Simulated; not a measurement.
# Cr2Pb4O10, r2SCAN +U: a self-consistent calculation at fixed positions

Program: an electronic-structure code (development build), plane waves with its own PAW datasets. The cell is strained, with displaced atoms. It was generated, and needn't be a real material.

## Input

Lengths are in Å, energies in eV and positions fractional. Keys for the starting density, mixing and convergence are left out.

```yaml
crystal:
  lattice:
    - [-0.020203, 5.518715, 0.008309]
    - [6.924246, -2.784274, 0.003274]
    - [2.996676, -0.020272, -6.258143]
  atoms:
    - { symbol: Cr, position: [0.163168, 0.340792, 0.347096] }
    - { symbol: Cr, position: [0.828194, 0.657227, 0.651532] }
    - { symbol: Pb, position: [0.526348, 0.051677, 0.735443] }
    - { symbol: Pb, position: [0.480534, 0.954118, 0.269215] }
    - { symbol: O, position: [0.401052, 0.329277, 0.218944] }
    - { symbol: O, position: [0.073349, 0.667496, 0.777123] }
    - { symbol: O, position: [0.59615, 0.672863, 0.781952] }
    - { symbol: O, position: [0.924678, 0.325395, 0.222237] }
    - { symbol: O, position: [0.282299, 0.570371, 0.371616] }
    - { symbol: O, position: [0.721895, 0.435808, 0.626155] }
    - { symbol: O, position: [0.244564, 0.999424, 0.003502] }
    - { symbol: O, position: [0.743748, 0.997007, 0.004308] }
    - { symbol: Pb, position: [0.140885, 0.286521, 0.897191] }
    - { symbol: Pb, position: [0.852407, 0.711577, 0.110675] }
    - { symbol: O, position: [0.073854, 0.146818, 0.572916] }
    - { symbol: O, position: [0.928113, 0.855932, 0.421052] }
kpoints:
  mp_grid: { grid: [4, 3, 3], shift: [0.0, 0.0, 0.5] }
magnetization:
  spin_polarized: false
scf:
  occupations: { method: fermi_dirac }
  lower_state_search: "off"
hamiltonian:
  pseudopotentials: { kind: paw }
  xc: r2scan
  hubbard:
    projectors: all-electron-ortho-atomic
    sites: [{ species: Cr, l: d, u_eff: 3.58 }]
basis:
  ecutwfc: 500
```

## Result

- Free energy: -60125.3055 eV per cell, -3757.8316 eV per atom (its zero depends on the PAW datasets)
- Energy extrapolated to zero smearing: -60125.3055 eV per cell
- Valence electrons: 144
- k-points at the start of the run: 19
- Spin: not polarised

Electrons near each atom are the smooth valence density's integral over a sphere (radii in Å: Cr 1.40, Pb 1.40, O 0.95). The spheres may overlap, only waves up to 11 Å⁻¹ are summed, and the values aren't ionic charges.

| Atom | Electrons |
|---|---|
| Cr 1 | 17.56 |
| Cr 2 | 17.45 |
| Pb 3 | 11.94 |
| Pb 4 | 11.95 |
| O 5 | 5.73 |
| O 6 | 5.76 |
| O 7 | 5.72 |
| O 8 | 5.82 |
| O 9 | 5.72 |
| O 10 | 5.77 |
| O 11 | 5.74 |
| O 12 | 5.76 |
| Pb 13 | 11.87 |
| Pb 14 | 11.87 |
| O 15 | 5.81 |
| O 16 | 5.77 |

Eigenvalues of the Hubbard occupation matrices (for one spin):

- Cr 1 3d: 0.41 0.42 0.44 0.45 0.45
- Cr 2 3d: 0.42 0.42 0.44 0.45 0.45

Long-wave Fourier components of the smooth valence density, as its integral over the cell times exp(-iG·r), in electrons:

| h k l | d, Å | Re | Im |
|---|---|---|---|
| 0 0 1 | 6.261 | -0.97 | -1.02 |
| 0 1 0 | 6.239 | 0.54 | -0.30 |
| 0 1 1 | 5.859 | 3.36 | -0.88 |
| 1 -1 0 | 5.057 | 10.9 | 0.80 |
| 1 0 0 | 5.037 | 12.0 | 0.96 |
| 1 -1 -1 | 4.327 | -16.3 | 0.75 |
| 1 0 1 | 4.301 | -16.9 | -0.74 |
| 0 1 -1 | 3.695 | 19.2 | 0.28 |
| 1 0 -1 | 3.633 | 12.4 | 0.26 |
| 1 -1 1 | 3.632 | 14.3 | -0.05 |
| 1 -2 -1 | 3.483 | 3.25 | -0.90 |
| 0 1 2 | 3.459 | 23.4 | 0.02 |
| 1 1 1 | 3.457 | 3.00 | 0.38 |
| 0 2 1 | 3.447 | 31.6 | 0.63 |

This state isn't known to be the ground state.
